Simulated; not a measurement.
# CdCN2, PBE: a self-consistent calculation at fixed positions

Program: an electronic-structure code (development build), plane waves with its own PAW datasets. The cell matches entry 7222161 of the Crystallography Open Database, at 1.002 times its volume per atom.

## Input

Lengths are in Å, energies in eV and positions fractional. Keys for the starting density, mixing and convergence are left out.

```yaml
crystal:
  lattice:
    - [3.533454, 0.0, 0.0]
    - [-1.766727, 3.060066, 0.0]
    - [0.0, -2.040041, 4.854218]
  atoms:
    - { symbol: Cd, position: [0.0, 0.0, 0.0] }
    - { symbol: C, position: [0.5, 0.0, 0.5] }
    - { symbol: "N", position: [0.4175, 0.835, 0.2525] }
    - { symbol: "N", position: [0.5825, 0.165, 0.7475] }
kpoints:
  mp_grid: { grid: [6, 6, 4], shift: [0.0, 0.0, 0.0] }
magnetization:
  spin_polarized: false
scf:
  occupations: { method: fermi_dirac }
  lower_state_search: "off"
hamiltonian:
  pseudopotentials: { kind: paw }
  xc: pbe
basis:
  ecutwfc: 420
```

## Result

- Free energy: -9272.8560 eV per cell, -2318.2140 eV per atom (its zero depends on the PAW datasets)
- Energy extrapolated to zero smearing: -9272.8560 eV per cell
- Valence electrons: 34
- k-points at the start of the run: 47
- Spin: not polarised

Electrons near each atom are the smooth valence density's integral over a sphere (radii in Å: Cd 1.40, C 1.06, N 1.02). The spheres may overlap, only waves up to 11 Å⁻¹ are summed, and the values aren't ionic charges.

| Atom | Electrons |
|---|---|
| Cd 1 | 18.65 |
| C 2 | 5.44 |
| N 3 | 5.39 |
| N 4 | 5.39 |

Long-wave Fourier components of the smooth valence density, as its integral over the cell times exp(-iG·r), in electrons:

| h k l | d, Å | Re | Im |
|---|---|---|---|
| 0 0 1 | 4.854 | 13.6 | 0.00 |
| 0 1 -1 | 2.995 | 5.27 | 0.00 |
| 1 0 0 | 2.995 | 5.27 | 0.00 |
| 1 -1 0 | 2.995 | 5.27 | 0.00 |
| 0 1 0 | 2.821 | 18.3 | 0.00 |
| 1 0 -1 | 2.821 | 18.3 | 0.00 |
| 1 -1 1 | 2.821 | 18.3 | 0.00 |
| 0 0 2 | 2.427 | 7.39 | 0.00 |
| 0 1 -2 | 2.342 | 10.0 | 0.00 |
| 1 0 1 | 2.342 | 10.0 | 0.00 |
| 1 -1 -1 | 2.342 | 10.0 | 0.00 |
| 0 1 1 | 2.110 | 12.6 | 0.00 |
| 1 0 -2 | 2.110 | 12.6 | 0.00 |
| 1 -1 2 | 2.110 | 12.6 | 0.00 |

This state isn't known to be the ground state.
